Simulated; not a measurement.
# F5CdSn, PBE: a self-consistent calculation at fixed positions

Program: an electronic-structure code (development build), plane waves with its own PAW datasets. The cell is a crystal's, with a point defect. It was generated, and needn't be a real material.

## Input

Lengths are in Å, energies in eV and positions fractional. Keys for the starting density, mixing and convergence are left out.

```yaml
crystal:
  lattice:
    - [5.347723, 0.050521, -0.074456]
    - [-2.630109, 4.545993, 0.036907]
    - [-0.096045, -3.047832, 4.62667]
  atoms:
    - { symbol: F, position: [0.402884, 0.197829, 0.224172] }
    - { symbol: F, position: [0.017296, 0.443573, 0.276389] }
    - { symbol: F, position: [0.797202, 0.838855, 0.238002] }
    - { symbol: F, position: [0.583815, 0.783539, 0.740858] }
    - { symbol: F, position: [0.156799, 0.153571, 0.73345] }
    - { symbol: Cd, position: [0.50679, 0.968145, 0.464153] }
    - { symbol: Sn, position: [0.972961, 0.01016, 0.007611] }
kpoints:
  mp_grid: { grid: [4, 5, 4], shift: [0.0, 0.5, 0.5] }
magnetization:
  spin_polarized: false
scf:
  occupations: { method: fermi_dirac }
  lower_state_search: "off"
hamiltonian:
  pseudopotentials: { kind: paw }
  xc: pbe
basis:
  ecutwfc: 420
```

## Result

- Free energy: -18320.3379 eV per cell, -2617.1911 eV per atom (its zero depends on the PAW datasets)
- Energy extrapolated to zero smearing: -18320.3099 eV per cell
- Valence electrons: 69
- k-points at the start of the run: 40
- Spin: not polarised

Electrons near each atom are the smooth valence density's integral over a sphere (radii in Å: F 0.96, Cd 1.40, Sn 1.40). The spheres may overlap, only waves up to 11 Å⁻¹ are summed, and the values aren't ionic charges.

| Atom | Electrons |
|---|---|
| F 1 | 6.67 |
| F 2 | 6.73 |
| F 3 | 6.75 |
| F 4 | 6.74 |
| F 5 | 6.66 |
| Cd 6 | 18.45 |
| Sn 7 | 12.86 |

Long-wave Fourier components of the smooth valence density, as its integral over the cell times exp(-iG·r), in electrons:

| h k l | d, Å | Re | Im |
|---|---|---|---|
| 0 0 1 | 4.625 | -6.13 | -10.3 |
| 1 0 0 | 4.379 | -5.07 | 2.01 |
| 1 -1 0 | 4.378 | 4.81 | 10.4 |
| 0 1 -1 | 4.341 | -1.09 | -5.16 |
| 1 0 -1 | 3.909 | 18.7 | 3.04 |
| 0 1 0 | 3.817 | 28.6 | 0.63 |
| 1 -1 1 | 3.778 | 18.1 | 5.64 |
| 1 -1 -1 | 2.798 | 25.7 | -10.1 |
| 0 1 -2 | 2.763 | 16.7 | 1.52 |
| 1 0 1 | 2.749 | 21.6 | -0.58 |
| 2 -1 0 | 2.673 | 9.44 | 2.77 |
| 1 1 -1 | 2.669 | 5.80 | -5.05 |
| 1 -2 1 | 2.626 | 8.05 | -5.07 |
| 1 0 -2 | 2.410 | -3.83 | 4.73 |

This state isn't known to be the ground state.
